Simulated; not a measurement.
# Fe12Ge12Nb2, r2SCAN: a self-consistent calculation at fixed positions

Program: an electronic-structure code (development build), plane waves with its own PAW datasets. The cell is disordered. It was generated, and needn't be a real material.

## Input

Lengths are in Å, energies in eV and positions fractional. Keys for the starting density, mixing and convergence are left out.

```yaml
crystal:
  lattice:
    - [7.265499, 0.888385, 0.442803]
    - [0.936762, 6.958155, -1.449269]
    - [-0.925869, -1.647073, 7.887805]
  atoms:
    - { symbol: Fe, position: [0.541498, 0.637932, 0.327831] }
    - { symbol: Fe, position: [0.851275, 0.428125, 0.18533] }
    - { symbol: Fe, position: [0.790382, 0.80172, 0.754663] }
    - { symbol: Fe, position: [0.060494, 0.251958, 0.350886] }
    - { symbol: Fe, position: [0.602967, 0.230862, 0.04482] }
    - { symbol: Fe, position: [0.755303, 0.467597, 0.505261] }
    - { symbol: Fe, position: [0.151771, 0.993596, 0.799515] }
    - { symbol: Fe, position: [0.060473, 0.498557, 0.664067] }
    - { symbol: Fe, position: [0.017141, 0.56124, 0.018226] }
    - { symbol: Fe, position: [0.956757, 0.692477, 0.463516] }
    - { symbol: Fe, position: [0.214271, 0.272841, 0.096409] }
    - { symbol: Fe, position: [0.306346, 0.571165, 0.886193] }
    - { symbol: Ge, position: [0.617463, 0.174557, 0.321854] }
    - { symbol: Ge, position: [0.351471, 0.253127, 0.502525] }
    - { symbol: Ge, position: [0.20981, 0.675596, 0.282718] }
    - { symbol: Ge, position: [0.750475, 0.813709, 0.217141] }
    - { symbol: Ge, position: [0.610731, 0.54876, 0.011699] }
    - { symbol: Ge, position: [0.627389, 0.300627, 0.659134] }
    - { symbol: Ge, position: [0.017254, 0.144334, 0.587479] }
    - { symbol: Ge, position: [0.856386, 0.248008, 0.861115] }
    - { symbol: Nb, position: [0.479511, 0.879291, 0.940293] }
    - { symbol: Nb, position: [0.968297, 0.959405, 0.057667] }
    - { symbol: Ge, position: [0.653903, 0.938173, 0.537377] }
    - { symbol: Ge, position: [0.33081, 0.950471, 0.541715] }
    - { symbol: Ge, position: [0.278984, 0.649826, 0.565874] }
    - { symbol: Ge, position: [0.302128, 0.937557, 0.228807] }
kpoints:
  mp_grid: { grid: [3, 3, 3], shift: [0.5, 0.5, 0.5] }
magnetization:
  spin_polarized: false
scf:
  occupations: { method: fermi_dirac }
  lower_state_search: "off"
hamiltonian:
  pseudopotentials: { kind: paw }
  xc: r2scan
basis:
  ecutwfc: 500
```

## Result

- Free energy: -114565.8976 eV per cell, -4406.3807 eV per atom (its zero depends on the PAW datasets)
- Energy extrapolated to zero smearing: -114565.3044 eV per cell
- Valence electrons: 386
- k-points at the start of the run: 14
- Spin: not polarised

Electrons near each atom are the smooth valence density's integral over a sphere (radii in Å: Fe 1.40, Ge 1.40, Nb 1.40). The spheres may overlap, only waves up to 11 Å⁻¹ are summed, and the values aren't ionic charges.

| Atom | Electrons |
|---|---|
| Fe 1 | 16.04 |
| Fe 2 | 16.13 |
| Fe 3 | 15.79 |
| Fe 4 | 16.12 |
| Fe 5 | 15.77 |
| Fe 6 | 15.90 |
| Fe 7 | 15.94 |
| Fe 8 | 15.99 |
| Fe 9 | 15.87 |
| Fe 10 | 15.95 |
| Fe 11 | 15.51 |
| Fe 12 | 15.60 |
| Ge 13 | 13.34 |
| Ge 14 | 13.63 |
| Ge 15 | 13.46 |
| Ge 16 | 13.47 |
| Ge 17 | 13.62 |
| Ge 18 | 13.49 |
| Ge 19 | 13.31 |
| Ge 20 | 13.52 |
| Nb 21 | 11.33 |
| Nb 22 | 11.21 |
| Ge 23 | 13.51 |
| Ge 24 | 13.72 |
| Ge 25 | 13.34 |
| Ge 26 | 13.45 |

Long-wave Fourier components of the smooth valence density, as its integral over the cell times exp(-iG·r), in electrons:

| h k l | d, Å | Re | Im |
|---|---|---|---|
| 0 0 1 | 7.402 | -18.5 | -15.8 |
| 1 0 0 | 7.127 | 18.5 | 5.06 |
| 0 1 0 | 6.379 | -21.8 | 0.26 |
| 0 1 -1 | 6.228 | -5.91 | -12.6 |
| 1 1 0 | 5.386 | -6.86 | -19.5 |
| 1 1 -1 | 5.242 | 30.4 | -12.4 |
| 1 0 1 | 5.184 | 4.44 | 17.7 |
| 1 0 -1 | 5.085 | -4.10 | -8.32 |
| 1 -1 0 | 4.301 | -25.1 | -7.82 |
| 1 -1 1 | 4.282 | -1.05 | 9.18 |
| 0 1 1 | 4.087 | -7.43 | 3.84 |
| 0 1 -2 | 3.969 | 0.73 | -16.6 |
| 1 1 1 | 3.806 | -1.22 | 18.3 |
| 0 0 2 | 3.701 | 26.4 | -16.9 |

This state isn't known to be the ground state.
